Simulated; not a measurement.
# CoAu, r2SCAN: a self-consistent calculation at fixed positions

Program: an electronic-structure code (development build), plane waves with its own PAW datasets. The cell is a known structure type with other elements put in, then strained and with its atoms displaced. It was generated, and needn't be a real material.

## Input

Lengths are in Å, energies in eV and positions fractional. Keys for the starting density, mixing and convergence are left out.

```yaml
crystal:
  lattice:
    - [0.031999, 2.512846, 2.57867]
    - [2.520435, 0.061944, 2.548725]
    - [2.518119, 2.480585, 0.06426]
  atoms:
    - { symbol: Co, position: [0.06136, 0.003857, 0.064659] }
    - { symbol: Au, position: [0.518731, 0.488728, 0.523293] }
kpoints:
  mp_grid: { grid: [6, 6, 6], shift: [0.0, 0.0, 0.0] }
magnetization:
  spin_polarized: false
scf:
  occupations: { method: gaussian, width: 0.1831 }
  lower_state_search: "off"
hamiltonian:
  pseudopotentials: { kind: paw }
  xc: r2scan
basis:
  ecutwfc: 500
```

## Result

- Free energy: -18292.6317 eV per cell, -9146.3158 eV per atom (its zero depends on the PAW datasets)
- Energy extrapolated to zero smearing: -18292.5971 eV per cell
- Valence electrons: 36
- k-points at the start of the run: 112
- Spin: not polarised

Electrons near each atom are the smooth valence density's integral over a sphere (radii in Å: Co 1.39, Au 1.40). The spheres may overlap, only waves up to 11 Å⁻¹ are summed, and the values aren't ionic charges.

| Atom | Electrons |
|---|---|
| Co 1 | 16.89 |
| Au 2 | 18.12 |

Long-wave Fourier components of the smooth valence density, as its integral over the cell times exp(-iG·r), in electrons:

| h k l | d, Å | Re | Im |
|---|---|---|---|
| 1 1 1 | 2.947 | -2.77 | -6.92 |
| 1 0 0 | 2.898 | 0.20 | -3.34 |
| 0 1 0 | 2.851 | 1.13 | -1.10 |
| 0 0 1 | 2.848 | 0.22 | -3.24 |
| 1 1 0 | 2.530 | 20.3 | -5.01 |
| 0 1 1 | 2.503 | 20.0 | -5.46 |
| 1 0 1 | 2.464 | 17.1 | -10.5 |
| 2 1 1 | 1.799 | 8.66 | -9.92 |
| 1 2 1 | 1.791 | 11.5 | -7.19 |
| 1 0 -1 | 1.768 | 14.2 | 0.34 |
| 1 1 2 | 1.766 | 8.18 | -9.91 |
| 1 -1 0 | 1.746 | 13.3 | -4.02 |
| 0 1 -1 | 1.733 | 13.1 | 4.30 |
| 2 2 1 | 1.544 | -1.47 | -6.03 |

This state isn't known to be the ground state.
